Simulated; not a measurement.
# Cu2Si2O8, a composed functional: a self-consistent calculation at fixed positions

Program: an electronic-structure code (development build), plane waves with its own PAW datasets. The cell is a known structure type with other elements put in, at an estimated volume. It was generated, and needn't be a real material.

## Input

Lengths are in Å, energies in eV and positions fractional. Keys for the starting density, mixing and convergence are left out.

```yaml
crystal:
  lattice:
    - [-3.23652879, 3.23652879, 2.91681101]
    - [3.23652879, -3.23652879, 2.91681101]
    - [3.23652879, 3.23652879, -2.91681101]
  atoms:
    - { symbol: Cu, position: [0.0, 0.0, 0.0] }
    - { symbol: Cu, position: [0.75, 0.25, 0.5] }
    - { symbol: Si, position: [0.5, 0.5, 0.0] }
    - { symbol: Si, position: [0.25, 0.75, 0.5] }
    - { symbol: O, position: [0.54, 0.33, 0.21] }
    - { symbol: O, position: [0.08, 0.37, 0.29] }
    - { symbol: O, position: [0.12, 0.33, 0.79] }
    - { symbol: O, position: [0.08, 0.79, 0.71] }
    - { symbol: O, position: [0.21, 0.92, 0.29] }
    - { symbol: O, position: [0.67, 0.46, 0.79] }
    - { symbol: O, position: [0.63, 0.92, 0.71] }
    - { symbol: O, position: [0.67, 0.88, 0.21] }
kpoints:
  mp_grid: { grid: [4, 4, 4], shift: [0.0, 0.0, 0.0] }
magnetization:
  spin_polarized: false
scf:
  occupations: { method: methfessel_paxton, width: 0.011 }
  lower_state_search: "off"
hamiltonian:
  pseudopotentials: { kind: paw }
  xc: { exchange: r2scan, correlation: pbesol }
basis:
  ecutwfc: 500
```

## Result

- Free energy: -19104.9707 eV per cell, -1592.0809 eV per atom (its zero depends on the PAW datasets)
- Energy extrapolated to zero smearing: -19104.9706 eV per cell
- Valence electrons: 94
- k-points at the start of the run: 13
- Spin: not polarised

Electrons near each atom are the smooth valence density's integral over a sphere (radii in Å: Cu 1.40, Si 1.40, O 0.95). The spheres may overlap, only waves up to 11 Å⁻¹ are summed, and the values aren't ionic charges.

| Atom | Electrons |
|---|---|
| Cu 1 | 18.97 |
| Cu 2 | 18.97 |
| Si 3 | 6.24 |
| Si 4 | 6.24 |
| O 5 | 5.71 |
| O 6 | 5.71 |
| O 7 | 5.71 |
| O 8 | 5.71 |
| O 9 | 5.71 |
| O 10 | 5.71 |
| O 11 | 5.71 |
| O 12 | 5.71 |

Long-wave Fourier components of the smooth valence density, as its integral over the cell times exp(-iG·r), in electrons:

| h k l | d, Å | Re | Im |
|---|---|---|---|
| 0 1 0 | 4.333 | 14.9 | -14.9 |
| 0 1 -1 | 4.333 | 14.9 | 14.9 |
| 1 0 0 | 4.333 | 14.9 | 14.9 |
| 1 0 -1 | 4.333 | 14.9 | -14.9 |
| 1 -1 1 | 3.236 | 33.7 | 0.00 |
| 1 -1 -1 | 3.236 | 33.7 | 0.00 |
| 0 1 1 | 2.593 | 7.30 | 7.30 |
| 0 1 -2 | 2.593 | 7.30 | -7.30 |
| 1 0 1 | 2.593 | 7.30 | -7.30 |
| 1 0 -2 | 2.593 | 7.30 | 7.30 |
| 1 -2 0 | 2.593 | 7.30 | -7.30 |
| 1 -2 1 | 2.593 | 7.30 | 7.30 |
| 2 -1 0 | 2.593 | 7.30 | -7.30 |
| 2 -1 -1 | 2.593 | 7.30 | 7.30 |

This state isn't known to be the ground state.
